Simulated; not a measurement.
# NbO6Ba2Tb, r2SCAN: a self-consistent calculation at fixed positions

Program: an electronic-structure code (development build), plane waves with its own PAW datasets. The cell is strained, with displaced atoms. It was generated, and needn't be a real material.

## Input

Lengths are in Å, energies in eV and positions fractional. Keys for the starting density, mixing and convergence are left out.

```yaml
crystal:
  lattice:
    - [-0.037021, 5.638304, 0.136133]
    - [6.134892, -0.037021, -0.083886]
    - [3.108383, 2.704168, -4.295663]
  atoms:
    - { symbol: Nb, position: [0.509498, 0.513561, 0.972768] }
    - { symbol: O, position: [0.300168, 0.24843, 0.989165] }
    - { symbol: O, position: [0.23359, 0.677737, 0.028342] }
    - { symbol: O, position: [0.690583, 0.754929, 0.019578] }
    - { symbol: O, position: [0.758793, 0.292384, 0.016927] }
    - { symbol: Ba, position: [0.749586, 0.266053, 0.488613] }
    - { symbol: Ba, position: [0.240376, 0.743588, 0.507328] }
    - { symbol: O, position: [0.256614, 0.261171, 0.465147] }
    - { symbol: O, position: [0.706032, 0.70614, 0.553569] }
    - { symbol: Tb, position: [0.006349, 0.017611, 0.994606] }
kpoints:
  mp_grid: { grid: [4, 4, 4], shift: [0.0, 0.5, 0.0] }
magnetization:
  spin_polarized: false
scf:
  occupations: { method: methfessel_paxton, width: 0.0504 }
hamiltonian:
  pseudopotentials: { kind: paw }
  xc: r2scan
basis:
  ecutwfc: 500
```

## Result

- Free energy: -29871.8742 eV per cell, -2987.1874 eV per atom (its zero depends on the PAW datasets)
- Energy extrapolated to zero smearing: -29871.8742 eV per cell
- Valence electrons: 88
- k-points at the start of the run: 32
- Spin: not polarised

Electrons near each atom are the smooth valence density's integral over a sphere (radii in Å: Nb 1.40, O 0.95, Ba 1.40, Tb 1.40). The spheres may overlap, only waves up to 11 Å⁻¹ are summed, and the values aren't ionic charges.

| Atom | Electrons |
|---|---|
| Nb 1 | 12.54 |
| O 2 | 5.81 |
| O 3 | 5.79 |
| O 4 | 5.75 |
| O 5 | 5.78 |
| Ba 6 | 7.38 |
| Ba 7 | 7.37 |
| O 8 | 5.71 |
| O 9 | 5.84 |
| Tb 10 | 16.97 |

Long-wave Fourier components of the smooth valence density, as the integral over the cell of the density times exp(-iG·r), in electrons:

| h k l | d, Å | Re | Im |
|---|---|---|---|
| 0 1 1 | 5.065 | 2.28 | -1.81 |
| 0 1 0 | 4.937 | -0.98 | -1.49 |
| 1 0 0 | 4.821 | 1.32 | -0.35 |
| 1 0 1 | 4.621 | 2.44 | -1.14 |
| 0 0 1 | 4.317 | 22.9 | 0.66 |
| 1 -1 0 | 4.173 | 22.4 | 1.82 |
| 1 1 1 | 4.125 | 21.7 | 0.02 |
| 1 -1 -1 | 3.083 | 16.0 | -0.96 |
| 0 2 1 | 3.066 | 18.2 | -1.04 |
| 1 1 0 | 3.006 | 15.9 | -3.80 |
| 1 1 2 | 2.959 | 15.0 | -1.46 |
| 1 -1 1 | 2.925 | 15.8 | 5.25 |
| 2 0 1 | 2.817 | 15.9 | 2.42 |
| 0 1 2 | 2.633 | 7.65 | -1.71 |

This state isn't known to be the ground state. Spin polarisation was switched off, and a magnetic state may lie much lower.
